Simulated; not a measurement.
# O10V4Li2, r2SCAN: a self-consistent calculation at fixed positions

Program: an electronic-structure code (development build), plane waves with its own PAW datasets. The cell is strained, with displaced atoms. It was generated, and needn't be a real material.

## Input

Lengths are in Å, energies in eV and positions fractional. Keys for the starting density, mixing and convergence are left out.

```yaml
crystal:
  lattice:
    - [-11.34972411, -0.1194908, 0.30094369]
    - [-0.10084872, -5.02949782, 1.77974662]
    - [0.0044326, 5.00796402, 1.72052599]
  atoms:
    - { symbol: O, position: [0.87348542, 0.9287329, 0.04328573] }
    - { symbol: O, position: [0.12340363, 0.02074433, 0.93886323] }
    - { symbol: O, position: [0.37612414, 0.04812124, 0.94841077] }
    - { symbol: O, position: [0.62824874, 0.94995544, 0.05074605] }
    - { symbol: V, position: [0.60036483, 0.79450633, 0.20832093] }
    - { symbol: V, position: [0.40480527, 0.21168037, 0.78838473] }
    - { symbol: V, position: [0.09701111, 0.18430801, 0.76926184] }
    - { symbol: V, position: [0.90198506, 0.79924678, 0.22086362] }
    - { symbol: O, position: [0.92408067, 0.23242924, 0.7505335] }
    - { symbol: O, position: [0.07510761, 0.75223083, 0.20932809] }
    - { symbol: O, position: [0.42946895, 0.7497836, 0.2357404] }
    - { symbol: O, position: [0.5770824, 0.24048985, 0.76777275] }
    - { symbol: Li, position: [0.24579443, 0.87714789, 0.0961673] }
    - { symbol: Li, position: [0.74464724, 0.10567388, 0.89352432] }
    - { symbol: O, position: [0.7480615, 0.70388684, 0.27438464] }
    - { symbol: O, position: [0.24955772, 0.30216104, 0.73892997] }
kpoints:
  mp_grid: { grid: [2, 5, 6], shift: [0.5, 0.5, 0.5] }
magnetization:
  spin_polarized: false
scf:
  occupations: { method: fermi_dirac }
  lower_state_search: "off"
hamiltonian:
  pseudopotentials: { kind: paw }
  xc: r2scan
basis:
  ecutwfc: 500
```

## Result

- Free energy: -17777.8526 eV per cell, -1111.1158 eV per atom (its zero depends on the PAW datasets)
- Energy extrapolated to zero smearing: -17777.7870 eV per cell
- Valence electrons: 118
- k-points at the start of the run: 30
- Spin: not polarised

Electrons near each atom are the smooth valence density's integral over a sphere (radii in Å: O 0.95, V 1.40, Li 1.40). The spheres may overlap, only waves up to 11 Å⁻¹ are summed, and the values aren't ionic charges.

| Atom | Electrons |
|---|---|
| O 1 | 5.77 |
| O 2 | 5.64 |
| O 3 | 5.65 |
| O 4 | 5.73 |
| V 5 | 14.30 |
| V 6 | 14.09 |
| V 7 | 13.72 |
| V 8 | 14.50 |
| O 9 | 5.87 |
| O 10 | 5.83 |
| O 11 | 5.87 |
| O 12 | 5.85 |
| Li 13 | 3.12 |
| Li 14 | 3.06 |
| O 15 | 5.77 |
| O 16 | 5.74 |

Long-wave Fourier components of the smooth valence density, as its integral over the cell times exp(-iG·r), in electrons:

| h k l | d, Å | Re | Im |
|---|---|---|---|
| 1 0 0 | 11.335 | -0.05 | 0.81 |
| 2 0 0 | 5.668 | 11.7 | -0.93 |
| 0 1 -1 | 5.018 | -49.6 | 1.27 |
| 1 1 -1 | 4.623 | -9.94 | 0.61 |
| 1 -1 1 | 4.554 | 10.4 | -1.95 |
| 2 1 -1 | 3.796 | -13.8 | -0.88 |
| 3 0 0 | 3.778 | 0.11 | -0.66 |
| 2 -1 1 | 3.719 | -14.8 | -0.63 |
| 0 1 0 | 3.313 | 29.6 | 1.99 |
| 0 0 1 | 3.290 | 29.1 | 0.93 |
| 1 1 0 | 3.231 | -19.0 | 1.65 |
| 1 0 1 | 3.198 | 20.9 | 0.26 |
| 1 -1 0 | 3.132 | 21.8 | -1.06 |
| 1 0 -1 | 3.123 | -22.8 | -0.66 |

This state isn't known to be the ground state.
